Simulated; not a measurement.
# Cd2Fe2Cl6, PBE +U: a self-consistent calculation at fixed positions

Program: an electronic-structure code (development build), plane waves with its own PAW datasets. The cell is a known structure type with other elements put in, at an estimated volume. It was generated, and needn't be a real material.

## Input

Lengths are in Å, energies in eV and positions fractional. Keys for the starting density, mixing and convergence are left out.

```yaml
crystal:
  lattice:
    - [6.547708, 0.0, 0.0]
    - [-3.273854, 5.670486, 0.0]
    - [0.0, 0.0, 5.154669]
  atoms:
    - { symbol: Cd, position: [0.33333, 0.66667, 0.24064] }
    - { symbol: Cd, position: [0.66667, 0.33333, 0.74064] }
    - { symbol: Fe, position: [0.0, 0.0, 0.99046], spin: 4.0 }
    - { symbol: Fe, position: [0.0, 0.0, 0.49046], spin: -4.0 }
    - { symbol: Cl, position: [0.16846, 0.33692, 0.73768] }
    - { symbol: Cl, position: [0.66308, 0.83154, 0.74047] }
    - { symbol: Cl, position: [0.16846, 0.83154, 0.74047] }
    - { symbol: Cl, position: [0.83154, 0.66308, 0.24047] }
    - { symbol: Cl, position: [0.33692, 0.16846, 0.24047] }
    - { symbol: Cl, position: [0.83154, 0.16846, 0.24047] }
kpoints:
  mp_grid: { grid: [3, 3, 4], shift: [0.0, 0.0, 0.0] }
magnetization:
  spin_polarized: true
scf:
  occupations: { method: methfessel_paxton, width: 0.0825 }
hamiltonian:
  pseudopotentials: { kind: paw }
  xc: pbe
  hubbard:
    projectors: all-electron-ortho-atomic
    sites: [{ species: Fe, l: d, u_eff: 2.9 }]
    double_counting: amf
basis:
  ecutwfc: 420
```

## Result

- Free energy: -31953.4859 eV per cell, -3195.3486 eV per atom (its zero depends on the PAW datasets)
- Energy extrapolated to zero smearing: -31953.4867 eV per cell
- Valence electrons: 114
- k-points at the start of the run: 19 (the crystal's symmetry wasn't imposed)
- Spin: collinear
- Total spin moment of the cell: about 0.0 μB

Electrons near each atom are the smooth valence density's integral over a sphere (radii in Å: Cd 1.40, Fe 1.40, Cl 1.28). The spheres may overlap, only waves up to 11 Å⁻¹ are summed, and the values aren't ionic charges. The spin moments are the program's own, from other spheres that don't overlap.

| Atom | Electrons | Spin moment, μB |
|---|---|---|
| Cd 1 | 18.46 | -0.08 |
| Cd 2 | 18.46 | 0.08 |
| Fe 3 | 16.01 | 0.00 |
| Fe 4 | 16.03 | 0.00 |
| Cl 5 | 6.31 | 0.01 |
| Cl 6 | 6.31 | 0.00 |
| Cl 7 | 6.31 | 0.00 |
| Cl 8 | 6.31 | 0.00 |
| Cl 9 | 6.31 | 0.00 |
| Cl 10 | 6.31 | -0.01 |

Long-wave Fourier components of the smooth valence density, as its integral over the cell times exp(-iG·r), in electrons:

| h k l | d, Å | Re | Im |
|---|---|---|---|
| 0 1 0 | 5.670 | 16.4 | 0.00 |
| 1 0 0 | 5.670 | 16.4 | 0.00 |
| 1 -1 0 | 5.670 | 16.4 | 0.00 |
| 0 0 1 | 5.155 | -0.10 | -0.01 |
| 0 1 1 | 3.814 | 18.5 | 1.15 |
| 0 1 -1 | 3.814 | -18.4 | 1.14 |
| 1 0 1 | 3.814 | -18.5 | -1.01 |
| 1 0 -1 | 3.814 | 18.4 | -1.00 |
| 1 -1 1 | 3.814 | 18.4 | 1.00 |
| 1 -1 -1 | 3.814 | -18.5 | 1.01 |
| 1 1 0 | 3.274 | 44.2 | 0.00 |
| 1 -2 0 | 3.274 | 44.2 | 0.00 |
| 2 -1 0 | 3.274 | 44.2 | 0.00 |
| 0 2 0 | 2.835 | -0.49 | 0.00 |

This state isn't known to be the ground state.
